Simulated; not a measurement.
# SrSn2Ag2, r2SCAN: a self-consistent calculation at fixed positions

Program: an electronic-structure code (development build), plane waves with its own PAW datasets. The cell matches entry 7209363 of the Crystallography Open Database, at 1.018 times its volume per atom.

## Input

Lengths are in Å, energies in eV and positions fractional. Keys for the starting density, mixing and convergence are left out.

```yaml
crystal:
  lattice:
    - [0.0, 4.698045, 0.0]
    - [4.698045, 0.0, 0.0]
    - [2.349023, 2.349023, -5.900222]
  atoms:
    - { symbol: Sr, position: [0.0, 0.0, 0.0] }
    - { symbol: Sn, position: [0.381, 0.381, 0.238] }
    - { symbol: Sn, position: [0.619, 0.619, 0.762] }
    - { symbol: Ag, position: [0.75, 0.25, 0.5] }
    - { symbol: Ag, position: [0.25, 0.75, 0.5] }
kpoints:
  mp_grid: { grid: [4, 4, 3], shift: [0.0, 0.0, 0.5] }
magnetization:
  spin_polarized: false
scf:
  occupations: { method: fermi_dirac }
  lower_state_search: "off"
hamiltonian:
  pseudopotentials: { kind: paw }
  xc: r2scan
basis:
  ecutwfc: 500
```

## Result

- Free energy: -30842.2112 eV per cell, -6168.4422 eV per atom (its zero depends on the PAW datasets)
- Energy extrapolated to zero smearing: -30842.1883 eV per cell
- Valence electrons: 76
- k-points at the start of the run: 17
- Spin: not polarised

Electrons near each atom are the smooth valence density's integral over a sphere (radii in Å: Sr 1.40, Sn 1.40, Ag 1.40). The spheres may overlap, only waves up to 11 Å⁻¹ are summed, and the values aren't ionic charges.

| Atom | Electrons |
|---|---|
| Sr 1 | 7.97 |
| Sn 2 | 12.33 |
| Sn 3 | 12.33 |
| Ag 4 | 18.09 |
| Ag 5 | 18.09 |

Long-wave Fourier components of the smooth valence density, as its integral over the cell times exp(-iG·r), in electrons:

| h k l | d, Å | Re | Im |
|---|---|---|---|
| 0 0 1 | 5.900 | -24.4 | 0.00 |
| 0 1 0 | 4.365 | -9.00 | 0.00 |
| 0 1 1 | 4.365 | -9.00 | 0.00 |
| 1 0 0 | 4.365 | -9.00 | 0.00 |
| 1 0 1 | 4.365 | -9.00 | 0.00 |
| 1 -1 0 | 3.322 | -4.30 | 0.00 |
| 1 1 1 | 3.322 | -4.29 | 0.00 |
| 0 1 2 | 3.016 | 14.8 | 0.00 |
| 0 1 -1 | 3.016 | 14.8 | 0.00 |
| 1 0 2 | 3.016 | 14.8 | 0.00 |
| 1 0 -1 | 3.016 | 14.8 | 0.00 |
| 0 0 2 | 2.950 | 13.5 | 0.00 |
| 1 1 0 | 2.895 | 30.2 | 0.00 |
| 1 1 2 | 2.895 | 30.2 | 0.00 |

This state isn't known to be the ground state.
